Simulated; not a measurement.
# B3BiO6, PBE0: a self-consistent calculation at fixed positions

Program: an electronic-structure code (development build), plane waves with its own PAW datasets. The cell matches entry 2018871 of the Crystallography Open Database, at 0.993 times its volume per atom.

## Input

Lengths are in Å, energies in eV and positions fractional. Keys for the starting density, mixing and convergence are left out.

```yaml
crystal:
  lattice:
    - [3.549434, 2.49049, 0.0]
    - [3.549434, -2.49049, 0.0]
    - [1.748101, 0.0, -6.252561]
  atoms:
    - { symbol: B, position: [0.709, 0.291, 0.5] }
    - { symbol: B, position: [0.308, 0.196, 0.306] }
    - { symbol: B, position: [0.804, 0.692, 0.694] }
    - { symbol: Bi, position: [0.0, 0.0, 0.0] }
    - { symbol: O, position: [0.395, 0.313, 0.451] }
    - { symbol: O, position: [0.687, 0.605, 0.549] }
    - { symbol: O, position: [0.498, 0.086, 0.124] }
    - { symbol: O, position: [0.914, 0.502, 0.876] }
    - { symbol: O, position: [0.793, 0.023, 0.684] }
    - { symbol: O, position: [0.977, 0.207, 0.316] }
kpoints:
  mp_grid: { grid: [3, 3, 2], shift: [0, 0, 0] }
magnetization:
  spin_polarized: false
scf:
  occupations: { method: gaussian, width: 0.094 }
hamiltonian:
  pseudopotentials: { kind: paw }
  xc: pbe0
basis:
  ecutwfc: 420
```

## Result

The hybrid ran on the mesh above. Its free energy and density were then corrected to a 5×5×3 mesh, by adding the change that a PBE run showed between the two meshes.

- Free energy: -16276.0404 eV per cell, -1627.6040 eV per atom (its zero depends on the PAW datasets)
- Valence electrons: 60
- k-points at the start of the run: 8
- Spin: not polarised

Electrons near each atom are the smooth valence density's integral over a sphere (radii in Å: B 1.15, Bi 1.40, O 0.95). The spheres may overlap, only waves up to 11 Å⁻¹ are summed, and the values aren't ionic charges.

| Atom | Electrons |
|---|---|
| B 1 | 5.18 |
| B 2 | 5.42 |
| B 3 | 5.42 |
| Bi 4 | 12.73 |
| O 5 | 6.08 |
| O 6 | 6.08 |
| O 7 | 5.95 |
| O 8 | 5.95 |
| O 9 | 6.02 |
| O 10 | 6.02 |

Long-wave Fourier components of the smooth valence density, as its integral over the cell times exp(-iG·r), in electrons:

| h k l | d, Å | Re | Im |
|---|---|---|---|
| 0 0 1 | 6.253 | 1.16 | 0.00 |
| 0 1 0 | 4.026 | 9.11 | -11.5 |
| 1 0 0 | 4.026 | 9.11 | 11.5 |
| 0 1 1 | 3.659 | 1.70 | -1.47 |
| 1 0 1 | 3.659 | 1.70 | 1.47 |
| 1 1 0 | 3.418 | 0.32 | 0.00 |
| 1 1 1 | 3.411 | 1.46 | 0.00 |
| 0 1 -1 | 3.164 | 20.5 | 7.48 |
| 1 0 -1 | 3.164 | 20.5 | -7.48 |
| 0 0 2 | 3.126 | 9.01 | 0.00 |
| 1 1 -1 | 2.708 | 3.89 | 0.00 |
| 1 1 2 | 2.697 | 10.2 | 0.00 |
| 0 1 2 | 2.684 | 4.31 | -7.38 |
| 1 0 2 | 2.684 | 4.31 | 7.38 |

This state isn't known to be the ground state.
